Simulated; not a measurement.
# Fe2Li2S4, LDA +U: a self-consistent calculation at fixed positions

Program: an electronic-structure code (development build), plane waves with its own PAW datasets. The cell is a known structure type with other elements put in, at an estimated volume. It was generated, and needn't be a real material.

## Input

Lengths are in Å, energies in eV and positions fractional. Keys for the starting density, mixing and convergence are left out.

```yaml
crystal:
  lattice:
    - [3.13490881, 4.99631682, 0.0]
    - [3.13490881, -4.99631682, 0.0]
    - [1.9012853, 0.0, -4.41473499]
  atoms:
    - { symbol: Fe, position: [0.999, 0.001, 0.75] }
    - { symbol: Fe, position: [0.001, 0.999, 0.25] }
    - { symbol: Li, position: [0.35, 0.65, 0.75] }
    - { symbol: Li, position: [0.65, 0.35, 0.25] }
    - { symbol: S, position: [0.313, 0.083, 0.878] }
    - { symbol: S, position: [0.917, 0.687, 0.622] }
    - { symbol: S, position: [0.687, 0.917, 0.122] }
    - { symbol: S, position: [0.083, 0.313, 0.378] }
kpoints:
  mp_grid: { grid: [4, 4, 4], shift: [0.5, 0.5, 0.0] }
magnetization:
  spin_polarized: true
scf:
  occupations: { method: fermi_dirac, width: 0.0477 }
hamiltonian:
  pseudopotentials: { kind: paw }
  xc: lda
  hubbard:
    projectors: atomic
    sites: [{ species: Fe, l: d, u_eff: 1.59 }]
    double_counting: amf
basis:
  ecutwfc: 420
```

## Result

- Free energy: -12725.9414 eV per cell, -1590.7427 eV per atom (its zero depends on the PAW datasets)
- Energy extrapolated to zero smearing: -12725.9230 eV per cell
- Valence electrons: 62
- k-points at the start of the run: 32 (the crystal's symmetry wasn't imposed)
- Spin: collinear
- Total spin moment of the cell: about 0.0 μB

Electrons near each atom are the smooth valence density's integral over a sphere (radii in Å: Fe 1.40, Li 1.40, S 1.32). The spheres may overlap, only waves up to 11 Å⁻¹ are summed, and the values aren't ionic charges. The spin moments are the program's own, from other spheres that don't overlap.

| Atom | Electrons | Spin moment, μB |
|---|---|---|
| Fe 1 | 17.37 | -0.42 |
| Fe 2 | 17.37 | 0.42 |
| Li 3 | 2.34 | 0.00 |
| Li 4 | 2.34 | 0.00 |
| S 5 | 5.73 | 0.00 |
| S 6 | 5.73 | 0.00 |
| S 7 | 5.73 | 0.00 |
| S 8 | 5.73 | 0.00 |

Long-wave Fourier components of the smooth valence density, as its integral over the cell times exp(-iG·r), in electrons:

| h k l | d, Å | Re | Im |
|---|---|---|---|
| 1 -1 0 | 4.996 | 28.8 | 0.00 |
| 0 1 0 | 4.989 | 29.6 | 0.00 |
| 1 0 0 | 4.989 | 29.6 | 0.00 |
| 0 1 1 | 4.070 | 1.53 | 0.00 |
| 1 0 1 | 4.070 | -1.53 | 0.00 |
| 1 -1 1 | 3.308 | 4.56 | 0.00 |
| 1 -1 -1 | 3.308 | -4.56 | 0.00 |
| 1 -2 0 | 2.883 | 23.9 | 0.00 |
| 2 -1 0 | 2.883 | 23.9 | 0.00 |
| 1 1 0 | 2.879 | 18.3 | 0.00 |
| 0 1 -1 | 2.856 | 8.39 | 0.00 |
| 1 0 -1 | 2.856 | -8.39 | 0.00 |
| 1 -2 -1 | 2.668 | 2.50 | 0.00 |
| 2 -1 1 | 2.668 | -2.50 | 0.00 |

This state isn't known to be the ground state.
